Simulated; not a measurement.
# Cl4Al6Rb, a composed functional: a self-consistent calculation at fixed positions

Program: an electronic-structure code (development build), plane waves with its own PAW datasets. The cell is a known structure type with other elements put in, at an estimated volume. It was generated, and needn't be a real material.

## Input

Lengths are in Å, energies in eV and positions fractional. Keys for the starting density, mixing and convergence are left out.

```yaml
crystal:
  lattice:
    - [7.594478, 0.0, 0.0]
    - [-3.797239, 6.577014, 0.0]
    - [0.0, 0.0, 4.216783]
  atoms:
    - { symbol: Cl, position: [0.3333, 0.6667, 0.0] }
    - { symbol: Cl, position: [0.79309, 0.20691, 0.5] }
    - { symbol: Cl, position: [0.41382, 0.20691, 0.5] }
    - { symbol: Cl, position: [0.79309, 0.58618, 0.5] }
    - { symbol: Al, position: [0.1965, 0.8035, 0.5] }
    - { symbol: Al, position: [0.607, 0.8035, 0.5] }
    - { symbol: Al, position: [0.1965, 0.393, 0.5] }
    - { symbol: Al, position: [0.53468, 0.46532, 0.0] }
    - { symbol: Al, position: [0.93064, 0.46532, 0.0] }
    - { symbol: Al, position: [0.53468, 0.06936, 0.0] }
    - { symbol: Rb, position: [0.0, 0.0, 0.0] }
kpoints:
  mp_grid: { grid: [3, 3, 4], shift: [0.0, 0.0, 0.5] }
magnetization:
  spin_polarized: false
scf:
  occupations: { method: fermi_dirac }
  lower_state_search: "off"
hamiltonian:
  pseudopotentials: { kind: paw }
  xc:
    exchange: { pbe: { weight: 1.0, kappa: 0.72, mu: 0.1298 } }
    correlation: pbe
basis:
  ecutwfc: 420
```

## Result

- Free energy: -10586.3101 eV per cell, -962.3918 eV per atom (its zero depends on the PAW datasets)
- Energy extrapolated to zero smearing: -10586.2285 eV per cell
- Valence electrons: 55
- k-points at the start of the run: 8
- Spin: not polarised

Electrons near each atom are the smooth valence density's integral over a sphere (radii in Å: Cl 1.28, Al 1.40, Rb 1.40). The spheres may overlap, only waves up to 11 Å⁻¹ are summed, and the values aren't ionic charges.

| Atom | Electrons |
|---|---|
| Cl 1 | 6.30 |
| Cl 2 | 6.29 |
| Cl 3 | 6.29 |
| Cl 4 | 6.29 |
| Al 5 | 1.88 |
| Al 6 | 1.88 |
| Al 7 | 1.88 |
| Al 8 | 1.90 |
| Al 9 | 1.91 |
| Al 10 | 1.91 |
| Rb 11 | 7.52 |

Long-wave Fourier components of the smooth valence density, as its integral over the cell times exp(-iG·r), in electrons:

| h k l | d, Å | Re | Im |
|---|---|---|---|
| 0 1 0 | 6.577 | -0.12 | -2.42 |
| 1 0 0 | 6.577 | -0.12 | 2.42 |
| 1 -1 0 | 6.577 | -0.12 | -2.42 |
| 0 0 1 | 4.217 | -3.84 | 0.00 |
| 1 1 0 | 3.797 | 6.43 | 0.00 |
| 2 -1 0 | 3.797 | 6.43 | 0.00 |
| 1 -2 0 | 3.797 | 6.43 | 0.00 |
| 0 1 1 | 3.550 | 3.50 | 7.75 |
| 0 1 -1 | 3.550 | 3.50 | 7.75 |
| 1 0 1 | 3.550 | 3.50 | -7.75 |
| 1 0 -1 | 3.550 | 3.50 | -7.75 |
| 1 -1 1 | 3.550 | 3.50 | 7.75 |
| 1 -1 -1 | 3.550 | 3.50 | 7.75 |
| 0 2 0 | 3.288 | -1.52 | -9.20 |

This state isn't known to be the ground state.
